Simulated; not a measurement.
# H4Cl4, r2SCAN: a self-consistent calculation at fixed positions

Program: an electronic-structure code (development build), plane waves with its own PAW datasets. The cell is strained, with displaced atoms. It was generated, and needn't be a real material.

## Input

Lengths are in Å, energies in eV and positions fractional. Keys for the starting density, mixing and convergence are left out.

```yaml
crystal:
  lattice:
    - [-2.733703, 2.623033, 5.413093]
    - [2.70772, -2.796522, 5.486847]
    - [2.84263, 2.831696, -0.049868]
  atoms:
    - { symbol: H, position: [0.998007, 0.992438, 0.971207] }
    - { symbol: H, position: [0.989353, 0.505561, 0.50421] }
    - { symbol: H, position: [0.496828, 0.986701, 0.485338] }
    - { symbol: H, position: [0.499587, 0.486509, 0.029142] }
    - { symbol: Cl, position: [0.249183, 0.251891, 0.010068] }
    - { symbol: Cl, position: [0.243669, 0.752441, 0.48705] }
    - { symbol: Cl, position: [0.753359, 0.24794, 0.473363] }
    - { symbol: Cl, position: [0.739455, 0.762515, 0.003338] }
kpoints:
  mp_grid: { grid: [3, 3, 5], shift: [0.0, 0.5, 0.0] }
magnetization:
  spin_polarized: false
scf:
  occupations: { method: fermi_dirac }
  lower_state_search: "off"
hamiltonian:
  pseudopotentials: { kind: paw }
  xc: r2scan
basis:
  ecutwfc: 500
```

## Result

- Free energy: -4388.0912 eV per cell, -548.5114 eV per atom (its zero depends on the PAW datasets)
- Energy extrapolated to zero smearing: -4388.0724 eV per cell
- Valence electrons: 32
- k-points at the start of the run: 23
- Spin: not polarised

Electrons near each atom are the smooth valence density's integral over a sphere (radii in Å: H 0.66, Cl 1.28). The spheres may overlap, only waves up to 11 Å⁻¹ are summed, and the values aren't ionic charges.

| Atom | Electrons |
|---|---|
| H 1 | 0.28 |
| H 2 | 0.28 |
| H 3 | 0.28 |
| H 4 | 0.28 |
| Cl 5 | 5.94 |
| Cl 6 | 5.94 |
| Cl 7 | 5.94 |
| Cl 8 | 5.94 |

Long-wave Fourier components of the smooth valence density, as its integral over the cell times exp(-iG·r), in electrons:

| h k l | d, Å | Re | Im |
|---|---|---|---|
| 0 1 0 | 6.334 | 0.57 | 0.03 |
| 1 0 0 | 6.221 | 0.00 | 0.02 |
| 1 1 0 | 5.448 | 0.00 | 0.21 |
| 0 0 1 | 4.011 | 0.06 | -1.64 |
| 1 -1 0 | 3.839 | -0.04 | 0.55 |
| 0 1 -1 | 3.406 | 0.70 | -0.21 |
| 1 0 -1 | 3.399 | -0.66 | -0.16 |
| 0 1 1 | 3.372 | -0.36 | -0.03 |
| 1 0 1 | 3.344 | -0.30 | 0.20 |
| 1 2 0 | 3.308 | -0.29 | -0.09 |
| 1 1 -1 | 3.270 | -13.6 | 0.78 |
| 2 1 0 | 3.259 | 0.58 | 0.02 |
| 1 1 1 | 3.192 | -13.2 | -0.43 |
| 0 2 0 | 3.167 | -13.1 | 0.90 |

This state isn't known to be the ground state.
